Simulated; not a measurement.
# CrF6K2Na, a composed functional: a self-consistent calculation at fixed positions

Program: an electronic-structure code (development build), plane waves with its own PAW datasets. The cell is a slab in vacuum. It was generated, and needn't be a real material.

## Input

Lengths are in Å, energies in eV and positions fractional. Keys for the starting density, mixing and convergence are left out.

```yaml
crystal:
  lattice:
    - [5.862841, 0.0, 0.0]
    - [2.819674, -5.096267, 0.0]
    - [0.0, 0.0, 16.7812]
  atoms:
    - { symbol: Cr, position: [0.289994, 0.298752, 0.260679], spin: 3.0 }
    - { symbol: F, position: [0.440556, 0.458104, 0.194639] }
    - { symbol: F, position: [0.262601, 0.807418, 0.034005] }
    - { symbol: F, position: [0.813081, 0.804902, 0.03644] }
    - { symbol: F, position: [0.992997, 0.4465, 0.194552] }
    - { symbol: F, position: [0.803423, 0.269937, 0.0336] }
    - { symbol: F, position: [0.459292, 0.991581, 0.193391] }
    - { symbol: K, position: [0.308493, 0.293409, 0.037882] }
    - { symbol: K, position: [0.968213, 0.984165, 0.189962] }
    - { symbol: Na, position: [0.628008, 0.615553, 0.113004] }
kpoints:
  mp_grid: { grid: [4, 4, 1], shift: [0.0, 0.5, 0.0] }
magnetization:
  spin_polarized: true
scf:
  occupations: { method: fermi_dirac }
hamiltonian:
  pseudopotentials: { kind: paw }
  xc: { exchange: { b88: 0.33, rpbe: 0.67 }, correlation: lyp }
basis:
  ecutwfc: 420
```

## Result

- Free energy: -12831.3908 eV per cell, -1283.1391 eV per atom (its zero depends on the PAW datasets)
- Energy extrapolated to zero smearing: -12831.2723 eV per cell
- Valence electrons: 83
- k-points at the start of the run: 8
- Spin: collinear
- Total spin moment of the cell: about 3.0 μB

Electrons near each atom are the smooth valence density's integral over a sphere (radii in Å: Cr 1.40, F 0.96, K 1.40, Na 1.40). The spheres may overlap, only waves up to 11 Å⁻¹ are summed, and the values aren't ionic charges. The spin moments are the program's own, from other spheres that don't overlap.

| Atom | Electrons | Spin moment, μB |
|---|---|---|
| Cr 1 | 13.48 | 2.78 |
| F 2 | 6.70 | 0.05 |
| F 3 | 6.53 | -0.34 |
| F 4 | 6.52 | -0.36 |
| F 5 | 6.70 | 0.04 |
| F 6 | 6.54 | -0.32 |
| F 7 | 6.69 | 0.04 |
| K 8 | 7.79 | 0.00 |
| K 9 | 7.80 | 0.00 |
| Na 10 | 8.47 | 0.00 |

Long-wave Fourier components of the smooth valence density, as its integral over the cell times exp(-iG·r), in electrons:

| h k l | d, Å | Re | Im |
|---|---|---|---|
| 0 0 1 | 16.781 | 45.5 | -53.6 |
| 0 0 2 | 8.391 | -7.07 | -38.0 |
| 0 0 3 | 5.594 | -4.37 | 1.13 |
| 1 0 0 | 5.130 | -5.72 | -8.81 |
| 0 1 0 | 5.096 | -6.56 | -9.59 |
| 1 1 0 | 5.034 | -8.52 | 2.66 |
| 1 0 1 | 4.906 | -11.8 | 8.87 |
| 1 0 -1 | 4.906 | 8.27 | -1.79 |
| 0 1 1 | 4.876 | -12.3 | 9.08 |
| 0 1 -1 | 4.876 | 8.73 | -3.24 |
| 1 1 1 | 4.822 | 5.53 | 6.97 |
| 1 1 -1 | 4.822 | -0.74 | -13.0 |
| 1 0 2 | 4.377 | 8.19 | 16.4 |
| 1 0 -2 | 4.377 | -1.65 | 9.40 |

This state isn't known to be the ground state.
